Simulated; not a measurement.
# Be8Mn4, r2SCAN: a self-consistent calculation at fixed positions

Program: an electronic-structure code (development build), plane waves with its own PAW datasets. The cell is a known structure type with other elements put in, at an estimated volume. It was generated, and needn't be a real material.

## Input

Lengths are in Å, energies in eV and positions fractional. Keys for the starting density, mixing and convergence are left out.

```yaml
crystal:
  lattice:
    - [4.376872, 0.0, 0.0]
    - [-2.188436, 3.790487, 0.0]
    - [0.0, 0.0, 7.121332]
  atoms:
    - { symbol: Be, position: [0.83031, 0.66062, 0.25] }
    - { symbol: Be, position: [0.16969, 0.83031, 0.75] }
    - { symbol: Be, position: [0.33938, 0.16969, 0.25] }
    - { symbol: Be, position: [0.16969, 0.33938, 0.75] }
    - { symbol: Be, position: [0.83031, 0.16969, 0.25] }
    - { symbol: Be, position: [0.66062, 0.83031, 0.75] }
    - { symbol: Be, position: [0.0, 0.0, 0.0] }
    - { symbol: Be, position: [0.0, 0.0, 0.5] }
    - { symbol: Mn, position: [0.3333, 0.6667, 0.06161] }
    - { symbol: Mn, position: [0.6666, 0.3333, 0.56161] }
    - { symbol: Mn, position: [0.3333, 0.6667, 0.43839] }
    - { symbol: Mn, position: [0.6667, 0.3334, 0.93839] }
kpoints:
  mp_grid: { grid: [5, 5, 3], shift: [0.0, 0.0, 0.0] }
magnetization:
  spin_polarized: false
scf:
  occupations: { method: fermi_dirac, width: 0.0756 }
  lower_state_search: "off"
hamiltonian:
  pseudopotentials: { kind: paw }
  xc: r2scan
basis:
  ecutwfc: 500
```

## Result

- Free energy: -16362.1697 eV per cell, -1363.5141 eV per atom (its zero depends on the PAW datasets)
- Energy extrapolated to zero smearing: -16362.0657 eV per cell
- Valence electrons: 76
- k-points at the start of the run: 24
- Spin: not polarised

Electrons near each atom are the smooth valence density's integral over a sphere (radii in Å: Be 1.31, Mn 1.40). The spheres may overlap, only waves up to 11 Å⁻¹ are summed, and the values aren't ionic charges.

| Atom | Electrons |
|---|---|
| Be 1 | 2.31 |
| Be 2 | 2.31 |
| Be 3 | 2.31 |
| Be 4 | 2.31 |
| Be 5 | 2.31 |
| Be 6 | 2.31 |
| Be 7 | 2.27 |
| Be 8 | 2.27 |
| Mn 9 | 14.58 |
| Mn 10 | 14.58 |
| Mn 11 | 14.58 |
| Mn 12 | 14.58 |

Long-wave Fourier components of the smooth valence density, as its integral over the cell times exp(-iG·r), in electrons:

| h k l | d, Å | Re | Im |
|---|---|---|---|
| 1 0 0 | 3.791 | -20.7 | 0.00 |
| 0 1 0 | 3.791 | -20.7 | 0.00 |
| 1 -1 0 | 3.791 | -20.7 | -0.01 |
| 0 0 2 | 3.561 | 29.1 | 0.00 |
| 1 0 1 | 3.346 | -13.0 | 0.00 |
| 1 0 -1 | 3.346 | 13.0 | 0.01 |
| 0 1 1 | 3.346 | 13.0 | 0.00 |
| 0 1 -1 | 3.346 | -13.0 | 0.01 |
| 1 -1 1 | 3.346 | 13.0 | 0.00 |
| 1 -1 -1 | 3.346 | -13.0 | 0.00 |
| 1 0 2 | 2.595 | -13.0 | 0.00 |
| 1 0 -2 | 2.595 | -13.0 | -0.01 |
| 0 1 2 | 2.595 | -13.0 | 0.00 |
| 0 1 -2 | 2.595 | -13.0 | 0.01 |

This state isn't known to be the ground state.
